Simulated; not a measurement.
# Ba2CaOsO6, a composed functional: a self-consistent calculation at fixed positions

Program: an electronic-structure code (development build), plane waves with its own PAW datasets. The cell is strained, with displaced atoms. It was generated, and needn't be a real material.

## Input

Lengths are in Å, energies in eV and positions fractional. Keys for the starting density, mixing and convergence are left out.

```yaml
crystal:
  lattice:
    - [0.102198, 4.161217, 4.225638]
    - [3.981881, 0.011996, 4.31584]
    - [4.162444, 4.431981, -0.168566]
  atoms:
    - { symbol: Ba, position: [0.213899, 0.294923, 0.235779] }
    - { symbol: Ba, position: [0.728375, 0.752092, 0.74758] }
    - { symbol: Ca, position: [0.468217, 0.502722, 0.494704] }
    - { symbol: Os, position: [0.985293, 0.998718, 0.012343] }
    - { symbol: O, position: [0.79748, 0.209253, 0.221766] }
    - { symbol: O, position: [0.22977, 0.769213, 0.22744] }
    - { symbol: O, position: [0.259778, 0.782539, 0.713597] }
    - { symbol: O, position: [0.748511, 0.217, 0.78018] }
    - { symbol: O, position: [0.206796, 0.206022, 0.803159] }
    - { symbol: O, position: [0.797605, 0.716517, 0.236214] }
kpoints:
  mp_grid: { grid: [2, 2, 2], shift: [0, 0, 0] }
magnetization:
  spin_polarized: false
scf:
  occupations: { method: fermi_dirac }
hamiltonian:
  pseudopotentials: { kind: paw }
  xc:
    exchange: pbe
    correlation: pbe
    exx: [{ coeff: 0.212, omega: 0.45 }, { coeff: 0.035 }]
basis:
  ecutwfc: 420
```

## Result

The hybrid ran on the mesh above. Its free energy and density were then corrected to a 4×4×4 mesh, by adding the change that a PBE run showed between the two meshes.

- Free energy: -28517.9919 eV per cell, -2851.7992 eV per atom (its zero depends on the PAW datasets)
- Valence electrons: 82
- k-points at the start of the run: 8
- Spin: not polarised

Electrons near each atom are the smooth valence density's integral over a sphere (radii in Å: Ba 1.40, Ca 1.40, Os 1.40, O 0.95). The spheres may overlap, only waves up to 11 Å⁻¹ are summed, and the values aren't ionic charges.

| Atom | Electrons |
|---|---|
| Ba 1 | 7.41 |
| Ba 2 | 7.34 |
| Ca 3 | 8.87 |
| Os 4 | 15.88 |
| O 5 | 5.89 |
| O 6 | 5.72 |
| O 7 | 5.69 |
| O 8 | 5.65 |
| O 9 | 5.75 |
| O 10 | 5.68 |

Long-wave Fourier components of the smooth valence density, as its integral over the cell times exp(-iG·r), in electrons:

| h k l | d, Å | Re | Im |
|---|---|---|---|
| 0 0 1 | 5.102 | 9.07 | -1.49 |
| 1 1 1 | 4.852 | 8.21 | -0.83 |
| 0 1 0 | 4.810 | 7.59 | 0.87 |
| 1 0 0 | 4.689 | 10.1 | -0.65 |
| 1 1 0 | 4.349 | 18.5 | -0.69 |
| 1 0 1 | 4.277 | 18.2 | -2.42 |
| 0 1 1 | 4.014 | 18.5 | -0.56 |
| 0 1 -1 | 3.143 | 13.7 | -6.48 |
| 1 1 2 | 3.030 | 12.7 | -1.14 |
| 1 0 -1 | 2.973 | 13.5 | 6.60 |
| 2 1 1 | 2.963 | 11.9 | 1.69 |
| 1 2 1 | 2.927 | 12.5 | -1.52 |
| 1 -1 0 | 2.833 | 10.8 | 3.11 |
| 1 1 -1 | 2.672 | -1.00 | -0.10 |

This state isn't known to be the ground state.
